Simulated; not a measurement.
# Ba2CaTeO6, r2SCAN: a self-consistent calculation at fixed positions

Program: an electronic-structure code (development build), plane waves with its own PAW datasets. The cell is strained, with displaced atoms. It was generated, and needn't be a real material.

## Input

Lengths are in Å, energies in eV and positions fractional. Keys for the starting density, mixing and convergence are left out.

```yaml
crystal:
  lattice:
    - [0.085914, 3.961172, 4.015094]
    - [4.242554, -0.079731, 4.180739]
    - [4.067073, 3.951336, 0.09575]
  atoms:
    - { symbol: Ba, position: [0.248563, 0.249628, 0.258025] }
    - { symbol: Ba, position: [0.742745, 0.748503, 0.750257] }
    - { symbol: Ca, position: [0.98764, 0.036678, 0.009081] }
    - { symbol: Te, position: [0.487431, 0.513531, 0.498928] }
    - { symbol: O, position: [0.727828, 0.282373, 0.252757] }
    - { symbol: O, position: [0.263607, 0.71956, 0.278869] }
    - { symbol: O, position: [0.266803, 0.71324, 0.748374] }
    - { symbol: O, position: [0.717462, 0.276792, 0.737802] }
    - { symbol: O, position: [0.291577, 0.241787, 0.737482] }
    - { symbol: O, position: [0.743256, 0.72239, 0.250436] }
kpoints:
  mp_grid: { grid: [4, 4, 4], shift: [0.5, 0.0, 0.0] }
magnetization:
  spin_polarized: false
scf:
  occupations: { method: gaussian, width: 0.2046 }
  lower_state_search: "off"
hamiltonian:
  pseudopotentials: { kind: paw }
  xc: r2scan
basis:
  ecutwfc: 500
```

## Result

- Free energy: -24165.9196 eV per cell, -2416.5920 eV per atom (its zero depends on the PAW datasets)
- Energy extrapolated to zero smearing: -24165.9196 eV per cell
- Valence electrons: 82
- k-points at the start of the run: 32
- Spin: not polarised

Electrons near each atom are the smooth valence density's integral over a sphere (radii in Å: Ba 1.40, Ca 1.40, Te 1.40, O 0.95). The spheres may overlap, only waves up to 11 Å⁻¹ are summed, and the values aren't ionic charges.

| Atom | Electrons |
|---|---|
| Ba 1 | 7.42 |
| Ba 2 | 7.42 |
| Ca 3 | 9.13 |
| Te 4 | 16.02 |
| O 5 | 5.84 |
| O 6 | 5.93 |
| O 7 | 5.85 |
| O 8 | 5.86 |
| O 9 | 5.85 |
| O 10 | 5.83 |

Long-wave Fourier components of the smooth valence density, as its integral over the cell times exp(-iG·r), in electrons:

| h k l | d, Å | Re | Im |
|---|---|---|---|
| 0 1 0 | 4.838 | -9.85 | -0.88 |
| 1 1 1 | 4.713 | -8.25 | -1.68 |
| 1 0 0 | 4.585 | -9.23 | -0.25 |
| 0 0 1 | 4.571 | -6.76 | -0.42 |
| 0 1 1 | 4.105 | 18.0 | -1.62 |
| 1 1 0 | 4.043 | 18.2 | -0.46 |
| 1 0 1 | 3.995 | 18.3 | 0.41 |
| 1 2 1 | 2.977 | 12.5 | -4.55 |
| 1 -1 0 | 2.894 | 12.2 | 0.87 |
| 0 1 -1 | 2.865 | 11.8 | -2.62 |
| 1 1 2 | 2.833 | 11.4 | -0.72 |
| 2 1 1 | 2.819 | 12.0 | 0.47 |
| 1 0 -1 | 2.793 | 11.4 | 3.72 |
| 0 2 1 | 2.530 | -2.35 | -1.13 |

This state isn't known to be the ground state.
